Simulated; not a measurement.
# TiGaCo2, PBE: a self-consistent calculation at fixed positions

Program: an electronic-structure code (development build), plane waves with its own PAW datasets. The cell is strained, with displaced atoms. It was generated, and needn't be a real material.

## Input

Lengths are in Å, energies in eV and positions fractional. Keys for the starting density, mixing and convergence are left out.

```yaml
crystal:
  lattice:
    - [-0.054218, 3.010279, 2.831022]
    - [2.893633, 0.029422, 2.747382]
    - [3.013988, 3.046995, -0.090933]
  atoms:
    - { symbol: Ti, position: [0.485726, 0.5071, 0.513445] }
    - { symbol: Ga, position: [0.993978, 0.005376, 0.008809] }
    - { symbol: Co, position: [0.259779, 0.248366, 0.260617] }
    - { symbol: Co, position: [0.764036, 0.750224, 0.738476] }
kpoints:
  mp_grid: { grid: [5, 5, 5], shift: [0.0, 0.0, 0.5] }
magnetization:
  spin_polarized: false
scf:
  occupations: { method: fermi_dirac }
  lower_state_search: "off"
hamiltonian:
  pseudopotentials: { kind: paw }
  xc: pbe
basis:
  ecutwfc: 420
```

## Result

- Free energy: -16536.8961 eV per cell, -4134.2240 eV per atom (its zero depends on the PAW datasets)
- Energy extrapolated to zero smearing: -16536.8380 eV per cell
- Valence electrons: 59
- k-points at the start of the run: 63
- Spin: not polarised

Electrons near each atom are the smooth valence density's integral over a sphere (radii in Å: Ti 1.40, Ga 1.40, Co 1.39). The spheres may overlap, only waves up to 11 Å⁻¹ are summed, and the values aren't ionic charges.

| Atom | Electrons |
|---|---|
| Ti 1 | 11.23 |
| Ga 2 | 12.52 |
| Co 3 | 16.95 |
| Co 4 | 16.95 |

Long-wave Fourier components of the smooth valence density, as the integral over the cell of the density times exp(-iG·r), in electrons:

| h k l | d, Å | Re | Im |
|---|---|---|---|
| 0 0 1 | 3.490 | -0.21 | 0.14 |
| 1 0 0 | 3.436 | 2.08 | -0.39 |
| 1 1 1 | 3.345 | 3.05 | -0.28 |
| 0 1 0 | 3.303 | 1.88 | 0.03 |
| 1 0 1 | 3.013 | -8.78 | 1.71 |
| 0 1 1 | 2.976 | -8.90 | -1.94 |
| 1 1 0 | 2.831 | -8.69 | 2.08 |
| 1 1 2 | 2.141 | 32.4 | -2.72 |
| 1 0 -1 | 2.116 | 32.2 | 0.01 |
| 1 -1 0 | 2.095 | 31.9 | -0.39 |
| 0 1 -1 | 2.065 | 31.6 | 0.39 |
| 2 1 1 | 2.062 | 31.4 | -2.63 |
| 1 2 1 | 1.992 | 30.5 | -2.18 |
| 0 1 2 | 1.831 | 4.56 | 0.00 |

This state isn't known to be the ground state. Spin polarisation was switched off, and a magnetic state may lie much lower.
